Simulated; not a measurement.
# ZrSnPd2, a composed functional: a self-consistent calculation at fixed positions

Program: an electronic-structure code (development build), plane waves with its own PAW datasets. The cell is a known structure type with other elements put in, at an estimated volume. It was generated, and needn't be a real material.

## Input

Lengths are in Å, energies in eV and positions fractional. Keys for the starting density, mixing and convergence are left out.

```yaml
crystal:
  lattice:
    - [0.0, 3.242524, 3.242524]
    - [3.242524, 0.0, 3.242524]
    - [3.242524, 3.242524, 0.0]
  atoms:
    - { symbol: Zr, position: [0.5, 0.5, 0.5] }
    - { symbol: Sn, position: [0.0, 0.0, 0.0] }
    - { symbol: Pd, position: [0.25, 0.25, 0.25] }
    - { symbol: Pd, position: [0.75, 0.75, 0.75] }
kpoints:
  mp_grid: { grid: [3, 3, 3], shift: [0, 0, 0] }
magnetization:
  spin_polarized: false
scf:
  occupations: { method: fermi_dirac }
hamiltonian:
  pseudopotentials: { kind: paw }
  xc:
    exchange: pbe
    correlation: pbe
    exx: [{ coeff: 0.378, omega: 1.172 }, { coeff: 0.116 }]
basis:
  ecutwfc: 420
```

## Result

The hybrid ran on the mesh above. Its free energy and density were then corrected to a 5×5×5 mesh, by adding the change that a PBE run showed between the two meshes.

- Free energy: -24172.3502 eV per cell, -6043.0876 eV per atom (its zero depends on the PAW datasets)
- Valence electrons: 62
- k-points at the start of the run: 4
- Spin: not polarised

Electrons near each atom are the smooth valence density's integral over a sphere (radii in Å: Zr 1.40, Sn 1.40, Pd 1.40). The spheres may overlap, only waves up to 11 Å⁻¹ are summed, and the values aren't ionic charges.

| Atom | Electrons |
|---|---|
| Zr 1 | 10.03 |
| Sn 2 | 12.42 |
| Pd 3 | 17.58 |
| Pd 4 | 17.58 |

Long-wave Fourier components of the smooth valence density, as its integral over the cell times exp(-iG·r), in electrons:

| h k l | d, Å | Re | Im |
|---|---|---|---|
| 0 0 1 | 3.744 | 2.30 | 0.00 |
| 0 1 0 | 3.744 | 2.30 | 0.00 |
| 1 0 0 | 3.744 | 2.30 | 0.00 |
| 1 1 1 | 3.744 | 2.30 | 0.00 |
| 0 1 1 | 3.243 | -9.75 | 0.00 |
| 1 0 1 | 3.243 | -9.75 | 0.00 |
| 1 1 0 | 3.243 | -9.75 | 0.00 |
| 1 2 1 | 2.293 | 28.0 | 0.00 |
| 2 1 1 | 2.293 | 28.0 | 0.00 |
| 0 1 -1 | 2.293 | 28.0 | 0.00 |
| 1 0 -1 | 2.293 | 28.0 | 0.00 |
| 1 1 2 | 2.293 | 28.0 | 0.00 |
| 1 -1 0 | 2.293 | 28.0 | 0.00 |
| 0 1 2 | 1.955 | 2.08 | 0.00 |

This state isn't known to be the ground state.
